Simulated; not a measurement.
# SeSbO4, PBE: a self-consistent calculation at fixed positions

Program: an electronic-structure code (development build), plane waves with its own PAW datasets. The cell is a slab in vacuum. It was generated, and needn't be a real material.

## Input

Lengths are in Å, energies in eV and positions fractional. Keys for the starting density, mixing and convergence are left out.

```yaml
crystal:
  lattice:
    - [4.918906, 0.0, 0.0]
    - [2.288686, -4.837834, 0.0]
    - [0.0, 0.0, 19.65078124]
  atoms:
    - { symbol: Se, position: [0.867895, 0.816481, 0.48760539] }
    - { symbol: Sb, position: [0.186639, 0.169697, 0.43479753] }
    - { symbol: O, position: [0.990974, 0.782756, 0.56744722] }
    - { symbol: O, position: [0.488136, 0.084291, 0.48838915] }
    - { symbol: O, position: [0.886637, 0.501742, 0.46754989] }
    - { symbol: O, position: [0.038084, 0.928491, 0.43255278] }
kpoints:
  mp_grid: { grid: [4, 4, 1], shift: [0.0, 0.5, 0.0] }
magnetization:
  spin_polarized: false
scf:
  occupations: { method: fermi_dirac, width: 0.0451 }
  lower_state_search: "off"
hamiltonian:
  pseudopotentials: { kind: paw }
  xc: pbe
efield:
  axis: 3
  dipole_correction: true
basis:
  ecutwfc: 420
```

## Result

- Free energy: -14212.4794 eV per cell, -2368.7466 eV per atom (its zero depends on the PAW datasets)
- Energy extrapolated to zero smearing: -14212.4710 eV per cell
- Valence electrons: 55
- k-points at the start of the run: 8
- Spin: not polarised

Electrons near each atom are the smooth valence density's integral over a sphere (radii in Å: Se 1.40, Sb 1.40, O 0.95). The spheres may overlap, only waves up to 11 Å⁻¹ are summed, and the values aren't ionic charges.

| Atom | Electrons |
|---|---|
| Se 1 | 17.68 |
| Sb 2 | 14.70 |
| O 3 | 5.64 |
| O 4 | 5.95 |
| O 5 | 5.90 |
| O 6 | 6.08 |

Long-wave Fourier components of the smooth valence density, as its integral over the cell times exp(-iG·r), in electrons:

| h k l | d, Å | Re | Im |
|---|---|---|---|
| 0 0 1 | 19.651 | -51.9 | -8.64 |
| 0 0 2 | 9.825 | 43.3 | 15.6 |
| 0 0 3 | 6.550 | -31.5 | -19.8 |
| 0 0 4 | 4.913 | 19.1 | 21.1 |
| 0 1 0 | 4.838 | 16.2 | 6.69 |
| 0 1 1 | 4.698 | -19.7 | -10.3 |
| 0 1 -1 | 4.698 | -10.5 | -3.40 |
| 1 0 0 | 4.446 | 22.0 | 1.11 |
| 0 1 2 | 4.340 | 20.1 | 13.2 |
| 0 1 -2 | 4.340 | 4.22 | 1.12 |
| 1 0 1 | 4.337 | -23.9 | -4.74 |
| 1 0 -1 | 4.337 | -17.1 | 0.74 |
| 1 1 0 | 4.322 | -14.9 | 8.11 |
| 1 1 1 | 4.221 | 9.80 | -5.71 |

This state isn't known to be the ground state.
